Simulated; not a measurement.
# YS, LDA: a self-consistent calculation at fixed positions

Program: an electronic-structure code (development build), plane waves with its own PAW datasets. The cell is a known structure type with other elements put in, at an estimated volume. It was generated, and needn't be a real material.

## Input

Lengths are in Å, energies in eV and positions fractional. Keys for the starting density, mixing and convergence are left out.

```yaml
crystal:
  lattice:
    - [0.0, 2.898157, 2.898157]
    - [2.898157, 0.0, 2.898157]
    - [2.898157, 2.898157, 0.0]
  atoms:
    - { symbol: "Y", position: [0.0, 0.0, 0.0] }
    - { symbol: S, position: [0.5, 0.5, 0.5] }
kpoints:
  mp_grid: { grid: [5, 5, 5], shift: [0.0, 0.0, 0.0] }
magnetization:
  spin_polarized: false
scf:
  occupations: { method: fermi_dirac }
  lower_state_search: "off"
hamiltonian:
  pseudopotentials: { kind: paw }
  xc: lda
basis:
  ecutwfc: 420
```

## Result

- Free energy: -4619.0677 eV per cell, -2309.5339 eV per atom (its zero depends on the PAW datasets)
- Energy extrapolated to zero smearing: -4619.0476 eV per cell
- Valence electrons: 17
- k-points at the start of the run: 10
- Spin: not polarised

Electrons near each atom are the smooth valence density's integral over a sphere (radii in Å: Y 1.40, S 1.32). The spheres may overlap, only waves up to 11 Å⁻¹ are summed, and the values aren't ionic charges.

| Atom | Electrons |
|---|---|
| Y 1 | 8.82 |
| S 2 | 5.34 |

Long-wave Fourier components of the smooth valence density, as its integral over the cell times exp(-iG·r), in electrons:

| h k l | d, Å | Re | Im |
|---|---|---|---|
| 0 0 1 | 3.346 | 2.74 | 0.00 |
| 0 1 0 | 3.346 | 2.74 | 0.00 |
| 1 0 0 | 3.346 | 2.74 | 0.00 |
| 1 1 1 | 3.346 | 2.74 | 0.00 |
| 0 1 1 | 2.898 | 7.47 | 0.00 |
| 1 0 1 | 2.898 | 7.47 | 0.00 |
| 1 1 0 | 2.898 | 7.47 | 0.00 |
| 0 1 -1 | 2.049 | 3.87 | 0.00 |
| 1 0 -1 | 2.049 | 3.87 | 0.00 |
| 1 1 2 | 2.049 | 3.87 | 0.00 |
| 1 2 1 | 2.049 | 3.87 | 0.00 |
| 1 -1 0 | 2.049 | 3.87 | 0.00 |
| 2 1 1 | 2.049 | 3.87 | 0.00 |
| 0 1 2 | 1.748 | 1.78 | 0.00 |

This state isn't known to be the ground state.
